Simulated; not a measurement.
# Eu2Se8P2K2, PBE: a self-consistent calculation at fixed positions

Program: an electronic-structure code (development build), plane waves with its own PAW datasets. The cell is a crystal's, with a point defect. It was generated, and needn't be a real material.

## Input

Lengths are in Å, energies in eV and positions fractional. Keys for the starting density, mixing and convergence are left out.

```yaml
crystal:
  lattice:
    - [6.804702, 0.004182, -0.013362]
    - [0.004247, 6.851287, 0.021654]
    - [-2.745982, 0.025161, 8.656323]
  atoms:
    - { symbol: Eu, position: [0.729079, 0.266618, 0.544324] }
    - { symbol: Eu, position: [0.257909, 0.72891, 0.444799] }
    - { symbol: Se, position: [0.113248, 0.261957, 0.836891] }
    - { symbol: Se, position: [0.900794, 0.737856, 0.171758] }
    - { symbol: Se, position: [0.126392, 0.229222, 0.454964] }
    - { symbol: Se, position: [0.854653, 0.767276, 0.537418] }
    - { symbol: Se, position: [0.501429, 0.004455, 0.267342] }
    - { symbol: P, position: [0.498475, 0.46926, 0.742724] }
    - { symbol: Se, position: [0.493544, 0.00222, 0.730828] }
    - { symbol: Se, position: [0.478092, 0.518499, 0.237205] }
    - { symbol: K, position: [0.743051, 0.263016, 0.085226] }
    - { symbol: K, position: [0.159314, 0.756503, 0.923326] }
    - { symbol: Se, position: [0.339439, 0.255881, 0.721188] }
    - { symbol: P, position: [0.676957, 0.71926, 0.295499] }
kpoints:
  mp_grid: { grid: [3, 3, 2], shift: [0.0, 0.5, 0.5] }
magnetization:
  spin_polarized: false
scf:
  occupations: { method: fermi_dirac }
  lower_state_search: "off"
hamiltonian:
  pseudopotentials: { kind: paw }
  xc: pbe
basis:
  ecutwfc: 420
```

## Result

- Free energy: -65863.4396 eV per cell, -4704.5314 eV per atom (its zero depends on the PAW datasets)
- Energy extrapolated to zero smearing: -65862.5244 eV per cell
- Valence electrons: 190
- k-points at the start of the run: 9
- Spin: not polarised

Electrons near each atom are the smooth valence density's integral over a sphere (radii in Å: Eu 1.40, Se 1.40, P 1.39, K 1.40). The spheres may overlap, only waves up to 11 Å⁻¹ are summed, and the values aren't ionic charges.

| Atom | Electrons |
|---|---|
| Eu 1 | 14.69 |
| Eu 2 | 14.69 |
| Se 3 | 15.29 |
| Se 4 | 15.21 |
| Se 5 | 15.04 |
| Se 6 | 15.14 |
| Se 7 | 15.12 |
| P 8 | 5.54 |
| Se 9 | 15.45 |
| Se 10 | 15.52 |
| K 11 | 7.84 |
| K 12 | 7.81 |
| Se 13 | 16.54 |
| P 14 | 5.79 |

Long-wave Fourier components of the smooth valence density, as the integral over the cell of the density times exp(-iG·r), in electrons:

| h k l | d, Å | Re | Im |
|---|---|---|---|
| 0 0 1 | 8.651 | -36.0 | -2.57 |
| 0 1 0 | 6.851 | 6.94 | -10.4 |
| 1 0 0 | 6.482 | -13.9 | -9.96 |
| 1 0 -1 | 6.165 | -19.1 | -4.70 |
| 0 1 1 | 5.387 | 32.3 | 12.2 |
| 0 1 -1 | 5.354 | -42.9 | -9.23 |
| 1 1 0 | 4.716 | -21.6 | 10.7 |
| 1 -1 0 | 4.701 | 3.70 | -9.00 |
| 1 -1 -1 | 4.586 | 1.19 | -3.69 |
| 1 1 -1 | 4.579 | -0.45 | 21.9 |
| 1 0 1 | 4.564 | 22.0 | 3.97 |
| 0 0 2 | 4.325 | -19.8 | -2.77 |
| 1 0 -2 | 4.243 | 10.7 | 2.88 |
| 1 1 1 | 3.808 | 3.78 | -18.0 |

This state isn't known to be the ground state. Spin polarisation was switched off, and a magnetic state may lie much lower.
